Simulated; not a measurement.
# YPd2Sn, RPBE: a self-consistent calculation at fixed positions

Program: an electronic-structure code (development build), plane waves with its own PAW datasets. The cell matches entry 1523938 of the Crystallography Open Database, at 0.987 times its volume per atom.

## Input

Lengths are in Å, energies in eV and positions fractional. Keys for the starting density, mixing and convergence are left out.

```yaml
crystal:
  lattice:
    - [0.0, 3.33606152, 3.33606152]
    - [3.33606152, 0.0, 3.33606152]
    - [3.33606152, 3.33606152, 0.0]
  atoms:
    - { symbol: "Y", position: [0.5, 0.5, 0.5] }
    - { symbol: Pd, position: [0.25, 0.25, 0.25], spin: 1, spin_axis: [-0.63627, -0.77146, 0.00329] }
    - { symbol: Pd, position: [0.75, 0.75, 0.75], spin: 1, spin_axis: [0.36124, -0.08937, 0.92818] }
    - { symbol: Sn, position: [0.0, 0.0, 0.0] }
kpoints:
  mp_grid: { grid: [5, 5, 5], shift: [0.0, 0.0, 0.0] }
magnetization:
  noncollinear: true
  spin_orbit: false
scf:
  occupations: { method: fermi_dirac }
hamiltonian:
  pseudopotentials: { kind: paw }
  xc: rpbe
basis:
  ecutwfc: 420
```

## Result

- Free energy: -23852.6012 eV per cell, -5963.1503 eV per atom (its zero depends on the PAW datasets)
- Energy extrapolated to zero smearing: -23852.5649 eV per cell
- Valence electrons: 61
- k-points at the start of the run: 10
- Spin: spinor wavefunctions, with every site's spin moment under 0.01 μB

Electrons near each atom are the smooth valence density's integral over a sphere (radii in Å: Y 1.40, Pd 1.40, Sn 1.40). The spheres may overlap, only waves up to 11 Å⁻¹ are summed, and the values aren't ionic charges.

| Atom | Electrons |
|---|---|
| Y 1 | 9.02 |
| Pd 2 | 17.38 |
| Pd 3 | 17.38 |
| Sn 4 | 12.34 |

Long-wave Fourier components of the smooth valence density, as its integral over the cell times exp(-iG·r), in electrons:

| h k l | d, Å | Re | Im |
|---|---|---|---|
| 0 0 1 | 3.852 | 3.07 | 0.00 |
| 0 1 0 | 3.852 | 3.07 | 0.00 |
| 1 0 0 | 3.852 | 3.07 | 0.00 |
| 1 1 1 | 3.852 | 3.07 | 0.00 |
| 0 1 1 | 3.336 | -10.5 | 0.00 |
| 1 0 1 | 3.336 | -10.5 | 0.00 |
| 1 1 0 | 3.336 | -10.5 | 0.00 |
| 0 1 -1 | 2.359 | 28.6 | 0.00 |
| 1 0 -1 | 2.359 | 28.6 | 0.00 |
| 1 1 2 | 2.359 | 28.6 | 0.00 |
| 1 -1 0 | 2.359 | 28.6 | 0.00 |
| 1 2 1 | 2.359 | 28.6 | 0.00 |
| 2 1 1 | 2.359 | 28.6 | 0.00 |
| 0 1 2 | 2.012 | 2.38 | 0.00 |

This state isn't known to be the ground state.
